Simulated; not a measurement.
# TaCuN2, r2SCAN0: a self-consistent calculation at fixed positions

Program: an electronic-structure code (development build), plane waves with its own PAW datasets. The cell is strained, with displaced atoms. It was generated, and needn't be a real material.

## Input

Lengths are in Å, energies in eV and positions fractional. Keys for the starting density, mixing and convergence are left out.

```yaml
crystal:
  lattice:
    - [3.163262, -0.017378, -0.020402]
    - [-1.59668, 2.824786, -0.020808]
    - [-0.027782, -1.943761, 5.995788]
  atoms:
    - { symbol: Ta, position: [0.513028, 0.992918, 0.485808] }
    - { symbol: Cu, position: [0.03351, 0.053145, 0.005179], spin: 1.0 }
    - { symbol: "N", position: [0.15269, 0.309071, 0.339038] }
    - { symbol: "N", position: [0.860127, 0.709963, 0.636123] }
kpoints:
  mp_grid: { grid: [4, 4, 2], shift: [0, 0, 0] }
magnetization:
  spin_polarized: true
scf:
  occupations: { method: fermi_dirac }
hamiltonian:
  pseudopotentials: { kind: paw }
  xc: r2scan0
basis:
  ecutwfc: 500
```

## Result

The hybrid ran on the mesh above. Its free energy and density were then corrected to a 7×7×3 mesh, by adding the change that an r2SCAN run showed between the two meshes.

- Free energy: -17339.1223 eV per cell, -4334.7806 eV per atom (its zero depends on the PAW datasets)
- Valence electrons: 42
- k-points at the start of the run: 20
- Spin: collinear, with every site's spin moment under 0.01 μB

Electrons near each atom are the smooth valence density's integral over a sphere (radii in Å: Ta 1.40, Cu 1.40, N 1.02). The spheres may overlap, only waves up to 11 Å⁻¹ are summed, and the values aren't ionic charges.

| Atom | Electrons |
|---|---|
| Ta 1 | 11.87 |
| Cu 2 | 18.37 |
| N 3 | 5.23 |
| N 4 | 5.13 |

Long-wave Fourier components of the smooth valence density, as its integral over the cell times exp(-iG·r), in electrons:

| h k l | d, Å | Re | Im |
|---|---|---|---|
| 0 0 1 | 5.974 | 1.61 | -1.92 |
| 0 0 2 | 2.987 | 18.8 | -0.15 |
| 0 1 -1 | 2.791 | 13.9 | -4.81 |
| 1 -1 0 | 2.738 | 11.9 | 2.54 |
| 1 0 0 | 2.704 | 11.9 | -2.61 |
| 0 1 0 | 2.669 | 16.6 | -4.16 |
| 1 -1 1 | 2.647 | 21.2 | 1.23 |
| 1 0 -1 | 2.641 | 20.6 | -3.55 |
| 0 1 -2 | 2.408 | 12.9 | -3.09 |
| 1 -1 -1 | 2.357 | 11.8 | 1.33 |
| 1 0 1 | 2.318 | 11.6 | -3.26 |
| 1 0 -2 | 2.203 | 3.55 | 0.22 |
| 1 -1 2 | 2.192 | 3.45 | -0.35 |
| 0 1 1 | 2.191 | 4.64 | -5.01 |

This state isn't known to be the ground state.
